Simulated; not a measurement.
# Pt4Mo2, r2SCAN: a self-consistent calculation at fixed positions

Program: an electronic-structure code (development build), plane waves with its own PAW datasets. The cell is strained, with displaced atoms. It was generated, and needn't be a real material.

## Input

Lengths are in Å, energies in eV and positions fractional. Keys for the starting density, mixing and convergence are left out.

```yaml
crystal:
  lattice:
    - [2.847962, 0.03344, 3.919962]
    - [1.361659, -4.266355, -1.951446]
    - [1.451178, 4.292586, -1.943853]
  atoms:
    - { symbol: Pt, position: [0.517061, 0.144807, 0.807642] }
    - { symbol: Pt, position: [0.954207, 0.644986, 0.354676] }
    - { symbol: Pt, position: [0.983678, 0.386295, 0.67143] }
    - { symbol: Pt, position: [0.575349, 0.859587, 0.2182] }
    - { symbol: Mo, position: [0.090844, 0.031402, 0.012215] }
    - { symbol: Mo, position: [0.466027, 0.493144, 0.49781] }
kpoints:
  mp_grid: { grid: [4, 5, 5], shift: [0.0, 0.0, 0.5] }
magnetization:
  spin_polarized: false
scf:
  occupations: { method: gaussian, width: 0.0851 }
  lower_state_search: "off"
hamiltonian:
  pseudopotentials: { kind: paw }
  xc: r2scan
basis:
  ecutwfc: 500
```

## Result

- Free energy: -60082.1459 eV per cell, -10013.6910 eV per atom (its zero depends on the PAW datasets)
- Energy extrapolated to zero smearing: -60082.1403 eV per cell
- Valence electrons: 100
- k-points at the start of the run: 51
- Spin: not polarised

Electrons near each atom are the smooth valence density's integral over a sphere (radii in Å: Pt 1.40, Mo 1.40). The spheres may overlap, only waves up to 11 Å⁻¹ are summed, and the values aren't ionic charges.

| Atom | Electrons |
|---|---|
| Pt 1 | 17.22 |
| Pt 2 | 17.34 |
| Pt 3 | 17.30 |
| Pt 4 | 17.27 |
| Mo 5 | 12.75 |
| Mo 6 | 12.79 |

Long-wave Fourier components of the smooth valence density, as its integral over the cell times exp(-iG·r), in electrons:

| h k l | d, Å | Re | Im |
|---|---|---|---|
| 1 0 0 | 4.603 | -0.47 | 5.59 |
| 0 1 -1 | 4.279 | -2.16 | -1.90 |
| 0 0 1 | 4.054 | -7.23 | -0.35 |
| 0 1 0 | 4.001 | -1.79 | -0.78 |
| 1 -1 0 | 3.557 | -8.85 | -3.01 |
| 1 0 -1 | 3.552 | -9.07 | -4.43 |
| 1 -1 1 | 3.163 | 7.41 | -12.3 |
| 1 1 -1 | 3.106 | 4.39 | -9.64 |
| 1 0 1 | 2.704 | 1.14 | -2.87 |
| 1 1 0 | 2.670 | -17.2 | 0.03 |
| 0 1 -2 | 2.437 | 0.09 | -1.65 |
| 0 2 -1 | 2.402 | -2.61 | -4.94 |
| 1 -1 -1 | 2.358 | -0.81 | 6.69 |
| 1 -2 1 | 2.306 | 39.5 | -1.54 |

This state isn't known to be the ground state.
